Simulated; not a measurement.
# As2Ir2Cl, PBE: a self-consistent calculation at fixed positions

Program: an electronic-structure code (development build), plane waves with its own PAW datasets. The cell is a known structure type with other elements put in, then strained and with its atoms displaced. It was generated, and needn't be a real material.

## Input

Lengths are in Å, energies in eV and positions fractional. Keys for the starting density, mixing and convergence are left out.

```yaml
crystal:
  lattice:
    - [0.038856, 3.902933, 0.018504]
    - [4.001354, 0.038856, -0.016289]
    - [2.046053, 1.941418, -6.225393]
  atoms:
    - { symbol: As, position: [0.362381, 0.391539, 0.285825] }
    - { symbol: As, position: [0.651012, 0.648029, 0.697885] }
    - { symbol: Ir, position: [0.662577, 0.208705, 0.500672] }
    - { symbol: Ir, position: [0.251452, 0.805937, 0.506215] }
    - { symbol: Cl, position: [0.027728, 0.077374, 0.007087] }
kpoints:
  mp_grid: { grid: [5, 5, 3], shift: [0.5, 0.5, 0.5] }
magnetization:
  spin_polarized: false
scf:
  occupations: { method: fermi_dirac }
  lower_state_search: "off"
hamiltonian:
  pseudopotentials: { kind: paw }
  xc: pbe
basis:
  ecutwfc: 420
```

## Result

- Free energy: -34659.4273 eV per cell, -6931.8855 eV per atom (its zero depends on the PAW datasets)
- Energy extrapolated to zero smearing: -34659.3791 eV per cell
- Valence electrons: 71
- k-points at the start of the run: 38
- Spin: not polarised

Electrons near each atom are the smooth valence density's integral over a sphere (radii in Å: As 1.40, Ir 1.40, Cl 1.28). The spheres may overlap, only waves up to 11 Å⁻¹ are summed, and the values aren't ionic charges.

| Atom | Electrons |
|---|---|
| As 1 | 14.76 |
| As 2 | 14.80 |
| Ir 3 | 16.80 |
| Ir 4 | 16.65 |
| Cl 5 | 6.12 |

Long-wave Fourier components of the smooth valence density, as its integral over the cell times exp(-iG·r), in electrons:

| h k l | d, Å | Re | Im |
|---|---|---|---|
| 0 0 1 | 6.226 | -30.8 | 0.01 |
| 0 1 1 | 3.818 | -15.1 | -0.99 |
| 0 1 0 | 3.800 | -4.27 | -0.53 |
| 1 0 0 | 3.734 | -15.8 | -1.97 |
| 1 0 1 | 3.713 | -2.05 | 0.60 |
| 0 0 2 | 3.113 | 6.97 | -2.99 |
| 0 1 2 | 2.893 | 28.1 | -2.81 |
| 0 1 -1 | 2.869 | 14.5 | -4.25 |
| 1 0 -1 | 2.857 | 25.9 | -0.65 |
| 1 0 2 | 2.830 | 15.4 | -1.08 |
| 1 1 1 | 2.821 | 6.30 | -7.42 |
| 1 -1 0 | 2.766 | 4.34 | -3.22 |
| 1 1 0 | 2.571 | 13.2 | 1.90 |
| 1 1 2 | 2.569 | 8.17 | 1.15 |

This state isn't known to be the ground state.
